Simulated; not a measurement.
# Ge2Cl2Cr2, HSE06: a self-consistent calculation at fixed positions

Program: an electronic-structure code (development build), plane waves with its own PAW datasets. The cell is a known structure type with other elements put in, at an estimated volume. It was generated, and needn't be a real material.

## Input

Lengths are in Å, energies in eV and positions fractional. Keys for the starting density, mixing and convergence are left out.

```yaml
crystal:
  lattice:
    - [4.53374662, 0.0, 0.0]
    - [-2.26687331, 3.92634443, 0.0]
    - [0.0, 0.0, 5.70042274]
  atoms:
    - { symbol: Ge, position: [0.3333, 0.6667, 0.75] }
    - { symbol: Ge, position: [0.6666, 0.3333, 0.25] }
    - { symbol: Cl, position: [0.3333, 0.6667, 0.25] }
    - { symbol: Cl, position: [0.6666, 0.3333, 0.75] }
    - { symbol: Cr, position: [0.0, 0.0, 0.0], spin: 3.0 }
    - { symbol: Cr, position: [0.0, 0.0, 0.5], spin: -3.0 }
kpoints:
  mp_grid: { grid: [3, 3, 2], shift: [0, 0, 0] }
magnetization:
  spin_polarized: true
scf:
  occupations: { method: gaussian, width: 0.019 }
hamiltonian:
  pseudopotentials: { kind: paw }
  xc: hse06
basis:
  ecutwfc: 420
```

## Result

The hybrid ran on the mesh above. Its free energy and density were then corrected to a 5×5×3 mesh, by adding the change that a PBE run showed between the two meshes.

- Free energy: -17501.4392 eV per cell, -2916.9065 eV per atom (its zero depends on the PAW datasets)
- Valence electrons: 70
- k-points at the start of the run: 8
- Spin: collinear
- Total spin moment of the cell: about -0.1 μB

Electrons near each atom are the smooth valence density's integral over a sphere (radii in Å: Ge 1.40, Cl 1.28, Cr 1.40). The spheres may overlap, only waves up to 11 Å⁻¹ are summed, and the values aren't ionic charges. The spin moments are the program's own, from other spheres that don't overlap.

| Atom | Electrons | Spin moment, μB |
|---|---|---|
| Ge 1 | 12.70 | 0.00 |
| Ge 2 | 12.70 | 0.00 |
| Cl 3 | 6.30 | -0.02 |
| Cl 4 | 6.30 | -0.02 |
| Cr 5 | 13.00 | 4.07 |
| Cr 6 | 13.01 | -4.08 |

Long-wave Fourier components of the smooth valence density, as its integral over the cell times exp(-iG·r), in electrons:

| h k l | d, Å | Re | Im |
|---|---|---|---|
| 0 1 0 | 3.926 | 6.22 | 0.00 |
| 1 0 0 | 3.926 | 6.21 | 0.00 |
| 1 -1 0 | 3.926 | 6.21 | 0.00 |
| 0 1 1 | 3.233 | -10.7 | 0.00 |
| 0 1 -1 | 3.233 | 10.7 | 0.00 |
| 1 0 1 | 3.233 | 10.7 | 0.00 |
| 1 0 -1 | 3.233 | -10.7 | 0.00 |
| 1 -1 1 | 3.233 | -10.7 | 0.00 |
| 1 -1 -1 | 3.233 | 10.7 | 0.00 |
| 0 0 2 | 2.850 | -7.08 | 0.00 |
| 0 1 2 | 2.307 | 25.7 | 0.00 |
| 0 1 -2 | 2.307 | 25.7 | 0.00 |
| 1 0 2 | 2.307 | 25.7 | 0.00 |
| 1 0 -2 | 2.307 | 25.7 | 0.00 |

This state isn't known to be the ground state.
